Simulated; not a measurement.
# Na3F3O3V, r2SCAN: a self-consistent calculation at fixed positions

Program: an electronic-structure code (development build), plane waves with its own PAW datasets. The cell is a known structure type with other elements put in, at an estimated volume. It was generated, and needn't be a real material.

## Input

Lengths are in Å, energies in eV and positions fractional. Keys for the starting density, mixing and convergence are left out.

```yaml
crystal:
  lattice:
    - [5.788677, 0.0, 0.0]
    - [0.0, 3.186827, -4.584655]
    - [-2.692749, 1.704397, 4.584655]
  atoms:
    - { symbol: Na, position: [0.3175, 0.7725, 0.545] }
    - { symbol: F, position: [0.6908, 0.1754, 0.0434] }
    - { symbol: F, position: [0.6908, 0.6474, 0.8228] }
    - { symbol: F, position: [0.6908, 0.868, 0.5154] }
    - { symbol: O, position: [0.1533, 0.7458, 0.8452] }
    - { symbol: O, position: [0.1533, 0.3081, 0.0539] }
    - { symbol: O, position: [0.1533, 0.0994, 0.4075] }
    - { symbol: V, position: [0.0, 0.0, 0.0], spin: 2.0 }
    - { symbol: Na, position: [0.7953, 0.2651, 0.5302] }
    - { symbol: Na, position: [0.47, 0.49, 0.98] }
kpoints:
  mp_grid: { grid: [4, 4, 5], shift: [0.0, 0.0, 0.0] }
magnetization:
  spin_polarized: true
scf:
  occupations: { method: fermi_dirac }
hamiltonian:
  pseudopotentials: { kind: paw }
  xc: r2scan
basis:
  ecutwfc: 500
```

## Result

- Free energy: -11526.1078 eV per cell, -1152.6108 eV per atom (its zero depends on the PAW datasets)
- Energy extrapolated to zero smearing: -11526.0648 eV per cell
- Valence electrons: 79
- k-points at the start of the run: 42
- Spin: collinear
- Total spin moment of the cell: about -1.0 μB

Electrons near each atom are the smooth valence density's integral over a sphere (radii in Å: Na 1.40, F 0.96, O 0.95, V 1.40). The spheres may overlap, only waves up to 11 Å⁻¹ are summed, and the values aren't ionic charges. The spin moments are the program's own, from other spheres that don't overlap.

| Atom | Electrons | Spin moment, μB |
|---|---|---|
| Na 1 | 8.39 | 0.00 |
| F 2 | 6.74 | -0.01 |
| F 3 | 6.74 | -0.01 |
| F 4 | 6.74 | -0.02 |
| O 5 | 5.60 | -0.33 |
| O 6 | 5.60 | -0.33 |
| O 7 | 5.60 | -0.33 |
| V 8 | 13.81 | 0.18 |
| Na 9 | 8.38 | 0.00 |
| Na 10 | 8.44 | 0.00 |

Long-wave Fourier components of the smooth valence density, as its integral over the cell times exp(-iG·r), in electrons:

| h k l | d, Å | Re | Im |
|---|---|---|---|
| 1 0 0 | 4.808 | 3.89 | 3.73 |
| 0 1 0 | 4.585 | 8.54 | 0.82 |
| 1 0 -1 | 4.585 | 8.54 | 0.82 |
| 0 1 -1 | 4.585 | 8.54 | -0.82 |
| 1 -1 0 | 4.016 | 8.57 | 8.57 |
| 0 0 1 | 4.016 | 8.57 | 8.57 |
| 1 1 -1 | 4.016 | 8.57 | 8.57 |
| 1 1 0 | 2.891 | 20.8 | -5.90 |
| 1 -1 1 | 2.891 | 20.8 | -5.90 |
| 2 0 -1 | 2.891 | 20.8 | -5.90 |
| 0 2 -1 | 2.792 | 15.5 | -2.03 |
| 1 -1 -1 | 2.792 | 15.5 | -2.03 |
| 1 1 -2 | 2.792 | 15.5 | 2.03 |
| 2 -1 0 | 2.477 | -0.39 | -4.45 |

This state isn't known to be the ground state.
